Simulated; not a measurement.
# CaZrO3, Hartree-Fock: a self-consistent calculation at fixed positions

Program: an electronic-structure code (development build), plane waves with its own PAW datasets. The cell matches entry 1542029 of the Crystallography Open Database, at 1.011 times its volume per atom.

## Input

Lengths are in Å, energies in eV and positions fractional. Keys for the starting density, mixing and convergence are left out.

```yaml
crystal:
  lattice:
    - [4.03515, 0.0, 0.0]
    - [0.0, 4.03515, 0.0]
    - [0.0, 0.0, 4.03515]
  atoms:
    - { symbol: Ca, position: [0.0, 0.0, 0.0] }
    - { symbol: Zr, position: [0.5, 0.5, 0.5] }
    - { symbol: O, position: [0.5, 0.5, 0.0] }
    - { symbol: O, position: [0.0, 0.5, 0.5] }
    - { symbol: O, position: [0.5, 0.0, 0.5] }
kpoints:
  mp_grid: { grid: [3, 3, 3], shift: [0, 0, 0] }
magnetization:
  spin_polarized: false
scf:
  occupations: { method: fermi_dirac }
hamiltonian:
  pseudopotentials: { kind: paw }
  xc: hf
basis:
  ecutwfc: 420
```

## Result

The hybrid ran on the mesh above. Its free energy and density were then corrected to a 5×5×5 mesh, by adding the change that a PBE run showed between the two meshes.

- Free energy: -7624.6316 eV per cell, -1524.9263 eV per atom (its zero depends on the PAW datasets)
- Valence electrons: 40
- k-points at the start of the run: 4
- Spin: not polarised

Electrons near each atom are the smooth valence density's integral over a sphere (radii in Å: Ca 1.40, Zr 1.40, O 0.95). The spheres may overlap, only waves up to 11 Å⁻¹ are summed, and the values aren't ionic charges.

| Atom | Electrons |
|---|---|
| Ca 1 | 8.15 |
| Zr 2 | 10.66 |
| O 3 | 5.94 |
| O 4 | 5.94 |
| O 5 | 5.94 |

Long-wave Fourier components of the smooth valence density, as its integral over the cell times exp(-iG·r), in electrons:

| h k l | d, Å | Re | Im |
|---|---|---|---|
| 0 0 1 | 4.035 | -6.17 | 0.00 |
| 0 1 0 | 4.035 | -6.17 | 0.00 |
| 1 0 0 | 4.035 | -6.17 | 0.00 |
| 0 1 1 | 2.853 | 6.20 | 0.00 |
| 0 1 -1 | 2.853 | 6.20 | 0.00 |
| 1 0 1 | 2.853 | 6.20 | 0.00 |
| 1 0 -1 | 2.853 | 6.20 | 0.00 |
| 1 1 0 | 2.853 | 6.20 | 0.00 |
| 1 -1 0 | 2.853 | 6.20 | 0.00 |
| 1 1 1 | 2.330 | 11.5 | 0.00 |
| 1 1 -1 | 2.330 | 11.5 | 0.00 |
| 1 -1 1 | 2.330 | 11.5 | 0.00 |
| 1 -1 -1 | 2.330 | 11.5 | 0.00 |
| 0 0 2 | 2.018 | 16.3 | 0.00 |

This state isn't known to be the ground state.
